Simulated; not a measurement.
# Ba2NaNiO6, a composed functional: a self-consistent calculation at fixed positions

Program: an electronic-structure code (development build), plane waves with its own PAW datasets. The cell is a known structure type with other elements put in, at an estimated volume. It was generated, and needn't be a real material.

## Input

Lengths are in Å, energies in eV and positions fractional. Keys for the starting density, mixing and convergence are left out.

```yaml
crystal:
  lattice:
    - [0.0, 4.134258, 4.134258]
    - [4.134258, 0.0, 4.134258]
    - [4.134258, 4.134258, 0.0]
  atoms:
    - { symbol: Ba, position: [0.25, 0.25, 0.25] }
    - { symbol: Ba, position: [0.75, 0.75, 0.75] }
    - { symbol: Na, position: [0.0, 0.0, 0.0] }
    - { symbol: Ni, position: [0.5, 0.5, 0.5] }
    - { symbol: O, position: [0.753, 0.247, 0.247] }
    - { symbol: O, position: [0.247, 0.753, 0.247] }
    - { symbol: O, position: [0.247, 0.753, 0.753] }
    - { symbol: O, position: [0.753, 0.247, 0.753] }
    - { symbol: O, position: [0.247, 0.247, 0.753] }
    - { symbol: O, position: [0.753, 0.753, 0.247] }
kpoints:
  mp_grid: { grid: [4, 4, 4], shift: [0.0, 0.0, 0.0] }
magnetization:
  spin_polarized: false
scf:
  occupations: { method: fermi_dirac }
  lower_state_search: "off"
hamiltonian:
  pseudopotentials: { kind: paw }
  xc:
    exchange: { pbe: { weight: 1.0, kappa: 1.188, mu: 0.1105 } }
    correlation: pbesol
basis:
  ecutwfc: 420
```

## Result

- Free energy: -22332.8353 eV per cell, -2233.2835 eV per atom (its zero depends on the PAW datasets)
- Energy extrapolated to zero smearing: -22332.5928 eV per cell
- Valence electrons: 83
- k-points at the start of the run: 8
- Spin: not polarised

Electrons near each atom are the smooth valence density's integral over a sphere (radii in Å: Ba 1.40, Na 1.40, Ni 1.38, O 0.95). The spheres may overlap, only waves up to 11 Å⁻¹ are summed, and the values aren't ionic charges.

| Atom | Electrons |
|---|---|
| Ba 1 | 7.35 |
| Ba 2 | 7.35 |
| Na 3 | 9.43 |
| Ni 4 | 17.53 |
| O 5 | 5.42 |
| O 6 | 5.42 |
| O 7 | 5.42 |
| O 8 | 5.42 |
| O 9 | 5.42 |
| O 10 | 5.42 |

Long-wave Fourier components of the smooth valence density, as its integral over the cell times exp(-iG·r), in electrons:

| h k l | d, Å | Re | Im |
|---|---|---|---|
| 0 0 1 | 4.774 | -7.29 | 0.00 |
| 0 1 0 | 4.774 | -7.29 | 0.00 |
| 1 0 0 | 4.774 | -7.29 | 0.00 |
| 1 1 1 | 4.774 | -7.29 | 0.00 |
| 0 1 1 | 4.134 | 22.0 | 0.00 |
| 1 0 1 | 4.134 | 22.0 | 0.00 |
| 1 1 0 | 4.134 | 22.0 | 0.00 |
| 0 1 -1 | 2.923 | 17.6 | 0.00 |
| 1 0 -1 | 2.923 | 17.6 | 0.00 |
| 1 1 2 | 2.923 | 17.6 | 0.00 |
| 1 2 1 | 2.923 | 17.6 | 0.00 |
| 1 -1 0 | 2.923 | 17.6 | 0.00 |
| 2 1 1 | 2.923 | 17.6 | 0.00 |
| 0 1 2 | 2.493 | -6.16 | 0.00 |

This state isn't known to be the ground state.
